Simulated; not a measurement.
# H8Pt2Na4, a composed functional: a self-consistent calculation at fixed positions

Program: an electronic-structure code (development build), plane waves with its own PAW datasets. The cell is a slab in vacuum. It was generated, and needn't be a real material.

## Input

Lengths are in Å, energies in eV and positions fractional. Keys for the starting density, mixing and convergence are left out.

```yaml
crystal:
  lattice:
    - [7.617389, 0.0, 0.0]
    - [0.082711, -5.105546, 0.0]
    - [0.0, 0.0, 14.379563]
  atoms:
    - { symbol: H, position: [0.89422, 0.143744, 0.113344] }
    - { symbol: H, position: [0.365121, 0.711338, 0.283434] }
    - { symbol: H, position: [0.108919, 0.90016, 0.038036] }
    - { symbol: H, position: [0.584907, 0.4951, 0.208729] }
    - { symbol: H, position: [0.413014, 0.239932, 0.129962] }
    - { symbol: H, position: [0.858313, 0.769928, 0.311876] }
    - { symbol: H, position: [0.669159, 0.891718, 0.027634] }
    - { symbol: H, position: [0.152236, 0.485514, 0.214592] }
    - { symbol: Pt, position: [0.89194, 0.878631, 0.038641] }
    - { symbol: Pt, position: [0.390332, 0.44845, 0.211249] }
    - { symbol: Na, position: [0.61804, 0.399009, 0.030358] }
    - { symbol: Na, position: [0.133881, 0.956543, 0.208959] }
    - { symbol: Na, position: [0.158721, 0.426569, 0.037104] }
    - { symbol: Na, position: [0.623258, 0.971105, 0.231116] }
kpoints:
  mp_grid: { grid: [3, 4, 1], shift: [0.0, 0.0, 0.0] }
magnetization:
  spin_polarized: false
scf:
  occupations: { method: fermi_dirac, width: 0.0521 }
  lower_state_search: "off"
hamiltonian:
  pseudopotentials: { kind: paw }
  xc: { exchange: { pbe: 0.35, rpbe: 0.65 }, correlation: pbe }
basis:
  ecutwfc: 420
```

## Result

- Free energy: -31143.9528 eV per cell, -2224.5681 eV per atom (its zero depends on the PAW datasets)
- Energy extrapolated to zero smearing: -31143.9306 eV per cell
- Valence electrons: 80
- k-points at the start of the run: 7
- Spin: not polarised

Electrons near each atom are the smooth valence density's integral over a sphere (radii in Å: H 0.66, Pt 1.40, Na 1.40). The spheres may overlap, only waves up to 11 Å⁻¹ are summed, and the values aren't ionic charges.

| Atom | Electrons |
|---|---|
| H 1 | 0.61 |
| H 2 | 0.67 |
| H 3 | 0.70 |
| H 4 | 0.79 |
| H 5 | 0.75 |
| H 6 | 0.53 |
| H 7 | 0.68 |
| H 8 | 0.63 |
| Pt 9 | 17.06 |
| Pt 10 | 17.37 |
| Na 11 | 8.18 |
| Na 12 | 8.21 |
| Na 13 | 8.20 |
| Na 14 | 8.20 |

Long-wave Fourier components of the smooth valence density, as its integral over the cell times exp(-iG·r), in electrons:

| h k l | d, Å | Re | Im |
|---|---|---|---|
| 0 0 1 | 14.380 | 44.9 | -48.1 |
| 1 0 0 | 7.616 | -1.89 | -1.74 |
| 0 0 2 | 7.190 | -1.72 | -30.8 |
| 1 0 1 | 6.731 | -0.21 | 15.5 |
| 1 0 -1 | 6.731 | 17.1 | -4.71 |
| 1 0 2 | 5.228 | 17.8 | 15.8 |
| 1 0 -2 | 5.228 | 23.9 | 17.1 |
| 0 1 0 | 5.106 | -1.23 | 2.49 |
| 0 1 1 | 4.811 | -0.93 | 1.47 |
| 0 1 -1 | 4.811 | -1.82 | 0.64 |
| 0 0 3 | 4.793 | 5.79 | 4.57 |
| 1 1 0 | 4.273 | 11.0 | 30.1 |
| 1 -1 0 | 4.210 | 27.6 | 3.93 |
| 0 1 2 | 4.163 | -2.93 | 3.00 |

This state isn't known to be the ground state.
